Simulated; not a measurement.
# Ca2Pd4O8, a composed functional: a self-consistent calculation at fixed positions

Program: an electronic-structure code (development build), plane waves with its own PAW datasets. The cell is a known structure type with other elements put in, then strained and with its atoms displaced. It was generated, and needn't be a real material.

## Input

Lengths are in Å, energies in eV and positions fractional. Keys for the starting density, mixing and convergence are left out.

```yaml
crystal:
  lattice:
    - [-0.005181, 5.511991, 0.076825]
    - [6.052223, -0.005181, -0.064686]
    - [3.077778, 2.688968, -4.847753]
  atoms:
    - { symbol: Ca, position: [0.387976, 0.140774, 0.735557] }
    - { symbol: Ca, position: [0.636338, 0.889121, 0.235876] }
    - { symbol: Pd, position: [0.501574, 0.501626, 0.993093] }
    - { symbol: Pd, position: [0.975939, 0.507584, 0.504633] }
    - { symbol: Pd, position: [0.007647, 0.496764, 0.999856] }
    - { symbol: Pd, position: [0.986505, 0.994174, 0.516984] }
    - { symbol: O, position: [0.367966, 0.481219, 0.357552] }
    - { symbol: O, position: [0.961916, 0.280043, 0.85176] }
    - { symbol: O, position: [0.767061, 0.155517, 0.36825] }
    - { symbol: O, position: [0.667586, 0.877402, 0.850697] }
    - { symbol: O, position: [0.625937, 0.532411, 0.642272] }
    - { symbol: O, position: [0.026752, 0.718428, 0.14637] }
    - { symbol: O, position: [0.223614, 0.82934, 0.646204] }
    - { symbol: O, position: [0.3188, 0.121837, 0.155243] }
kpoints:
  mp_grid: { grid: [4, 4, 4], shift: [0.5, 0.5, 0.5] }
magnetization:
  spin_polarized: false
scf:
  occupations: { method: fermi_dirac }
  lower_state_search: "off"
hamiltonian:
  pseudopotentials: { kind: paw }
  xc: { exchange: r2scan, correlation: pbe }
basis:
  ecutwfc: 500
```

## Result

- Free energy: -36130.0504 eV per cell, -2580.7179 eV per atom (its zero depends on the PAW datasets)
- Energy extrapolated to zero smearing: -36129.8749 eV per cell
- Valence electrons: 140
- k-points at the start of the run: 32
- Spin: not polarised

Electrons near each atom are the smooth valence density's integral over a sphere (radii in Å: Ca 1.40, Pd 1.40, O 0.95). The spheres may overlap, only waves up to 11 Å⁻¹ are summed, and the values aren't ionic charges.

| Atom | Electrons |
|---|---|
| Ca 1 | 8.60 |
| Ca 2 | 8.62 |
| Pd 3 | 17.58 |
| Pd 4 | 18.24 |
| Pd 5 | 17.63 |
| Pd 6 | 18.25 |
| O 7 | 5.68 |
| O 8 | 5.74 |
| O 9 | 5.78 |
| O 10 | 5.76 |
| O 11 | 5.82 |
| O 12 | 5.75 |
| O 13 | 5.75 |
| O 14 | 5.69 |

Long-wave Fourier components of the smooth valence density, as its integral over the cell times exp(-iG·r), in electrons:

| h k l | d, Å | Re | Im |
|---|---|---|---|
| 0 1 1 | 5.186 | -19.0 | -1.11 |
| 0 1 0 | 5.085 | -18.6 | 0.80 |
| 0 0 1 | 4.852 | -0.83 | 2.84 |
| 1 0 0 | 4.849 | 18.2 | 3.77 |
| 1 0 1 | 4.737 | -18.9 | -2.68 |
| 1 -1 0 | 4.077 | -0.50 | -0.42 |
| 1 1 1 | 4.072 | -0.16 | 1.48 |
| 1 -1 -1 | 3.176 | -7.30 | 2.12 |
| 1 1 0 | 3.127 | -6.63 | 2.43 |
| 1 1 2 | 3.111 | 6.94 | 0.35 |
| 1 -1 1 | 3.069 | 5.54 | 4.16 |
| 0 2 1 | 3.026 | -9.85 | 1.50 |
| 0 1 2 | 2.879 | -19.4 | -2.56 |
| 0 1 -1 | 2.827 | -19.4 | 0.18 |

This state isn't known to be the ground state.
